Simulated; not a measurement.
# Tb3P3, r2SCAN: a self-consistent calculation at fixed positions

Program: an electronic-structure code (development build), plane waves with its own PAW datasets. The cell is a slab in vacuum. It was generated, and needn't be a real material.

## Input

Lengths are in Å, energies in eV and positions fractional. Keys for the starting density, mixing and convergence are left out.

```yaml
crystal:
  lattice:
    - [5.818528, 0.0, 0.0]
    - [0.002441, -4.111046, 0.0]
    - [0.0, 0.0, 17.755001]
  atoms:
    - { symbol: Tb, position: [0.749586, 0.258366, 0.052798] }
    - { symbol: Tb, position: [0.258933, 0.749669, 0.177223] }
    - { symbol: Tb, position: [0.752452, 0.290655, 0.290262] }
    - { symbol: P, position: [0.264465, 0.28759, 0.064427] }
    - { symbol: P, position: [0.758379, 0.727324, 0.178923] }
    - { symbol: P, position: [0.24885, 0.278181, 0.296789] }
kpoints:
  mp_grid: { grid: [3, 5, 1], shift: [0.0, 0.0, 0.0] }
magnetization:
  spin_polarized: false
scf:
  occupations: { method: fermi_dirac }
  lower_state_search: standard
hamiltonian:
  pseudopotentials: { kind: paw }
  xc: r2scan
basis:
  ecutwfc: 500
```

## Result

- Free energy: -32136.7576 eV per cell, -5356.1263 eV per atom (its zero depends on the PAW datasets)
- Energy extrapolated to zero smearing: -32136.6077 eV per cell
- Valence electrons: 72
- k-points at the start of the run: 8
- Spin: not polarised

Electrons near each atom are the smooth valence density's integral over a sphere (radii in Å: Tb 1.40, P 1.39). The spheres may overlap, only waves up to 11 Å⁻¹ are summed, and the values aren't ionic charges.

| Atom | Electrons |
|---|---|
| Tb 1 | 16.69 |
| Tb 2 | 16.72 |
| Tb 3 | 16.73 |
| P 4 | 4.39 |
| P 5 | 4.57 |
| P 6 | 4.33 |

Long-wave Fourier components of the smooth valence density, as its integral over the cell times exp(-iG·r), in electrons:

| h k l | d, Å | Re | Im |
|---|---|---|---|
| 0 0 1 | 17.755 | 26.4 | -51.9 |
| 0 0 2 | 8.877 | -15.9 | -20.8 |
| 0 0 3 | 5.918 | 4.50 | 1.05 |
| 1 0 0 | 5.819 | -0.85 | 11.4 |
| 1 0 1 | 5.529 | 3.61 | 3.63 |
| 1 0 -1 | 5.529 | -5.15 | 2.63 |
| 1 0 2 | 4.866 | -7.52 | 6.78 |
| 1 0 -2 | 4.866 | 7.30 | 4.94 |
| 0 0 4 | 4.439 | 7.99 | -15.6 |
| 1 0 3 | 4.149 | 3.35 | 24.7 |
| 1 0 -3 | 4.149 | -2.05 | 24.0 |
| 0 1 0 | 4.111 | -6.07 | -16.6 |
| 0 1 1 | 4.005 | -6.97 | 0.65 |
| 0 1 -1 | 4.005 | 5.88 | -9.08 |

This state isn't known to be the ground state.
